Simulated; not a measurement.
# F6MgPd, r2SCAN: a self-consistent calculation at fixed positions

Program: an electronic-structure code (development build), plane waves with its own PAW datasets. The cell matches entry 1537398 of the Crystallography Open Database, at 1.049 times its volume per atom.

## Input

Lengths are in Å, energies in eV and positions fractional. Keys for the starting density, mixing and convergence are left out.

```yaml
crystal:
  lattice:
    - [2.52998764, 1.46068684, 4.56548971]
    - [-2.52998764, 1.46068684, 4.56548971]
    - [0.0, -2.92137368, 4.56548971]
  atoms:
    - { symbol: F, position: [0.244, 0.624, 0.907] }
    - { symbol: F, position: [0.907, 0.244, 0.624] }
    - { symbol: F, position: [0.624, 0.907, 0.244] }
    - { symbol: F, position: [0.756, 0.376, 0.093] }
    - { symbol: F, position: [0.093, 0.756, 0.376] }
    - { symbol: F, position: [0.376, 0.093, 0.756] }
    - { symbol: Mg, position: [0.5, 0.5, 0.5] }
    - { symbol: Pd, position: [0.0, 0.0, 0.0] }
kpoints:
  mp_grid: { grid: [4, 4, 4], shift: [0.5, 0.5, 0.5] }
magnetization:
  spin_polarized: false
scf:
  occupations: { method: fermi_dirac }
  lower_state_search: "off"
hamiltonian:
  pseudopotentials: { kind: paw }
  xc: r2scan
basis:
  ecutwfc: 500
```

## Result

- Free energy: -13771.7641 eV per cell, -1721.4705 eV per atom (its zero depends on the PAW datasets)
- Energy extrapolated to zero smearing: -13771.7641 eV per cell
- Valence electrons: 70
- k-points at the start of the run: 12
- Spin: not polarised

Electrons near each atom are the smooth valence density's integral over a sphere (radii in Å: F 0.96, Mg 1.40, Pd 1.40). The spheres may overlap, only waves up to 11 Å⁻¹ are summed, and the values aren't ionic charges.

| Atom | Electrons |
|---|---|
| F 1 | 6.75 |
| F 2 | 6.75 |
| F 3 | 6.75 |
| F 4 | 6.75 |
| F 5 | 6.75 |
| F 6 | 6.75 |
| Mg 7 | 9.12 |
| Pd 8 | 18.43 |

Long-wave Fourier components of the smooth valence density, as its integral over the cell times exp(-iG·r), in electrons:

| h k l | d, Å | Re | Im |
|---|---|---|---|
| 1 1 1 | 4.566 | 12.1 | 0.00 |
| 0 0 1 | 4.174 | 7.81 | 0.00 |
| 0 1 0 | 4.174 | 7.81 | 0.00 |
| 1 0 0 | 4.174 | 7.81 | 0.00 |
| 1 0 1 | 3.691 | 23.7 | 0.00 |
| 0 1 1 | 3.691 | 23.7 | 0.00 |
| 1 1 0 | 3.691 | 23.7 | 0.00 |
| 1 1 2 | 2.698 | 14.7 | 0.00 |
| 2 1 1 | 2.698 | 14.7 | 0.00 |
| 1 2 1 | 2.698 | 14.7 | 0.00 |
| 1 -1 0 | 2.530 | 2.04 | 0.00 |
| 0 1 -1 | 2.530 | 2.04 | 0.00 |
| 1 0 -1 | 2.530 | 2.04 | 0.00 |
| 2 1 2 | 2.323 | 1.92 | 0.00 |

This state isn't known to be the ground state.
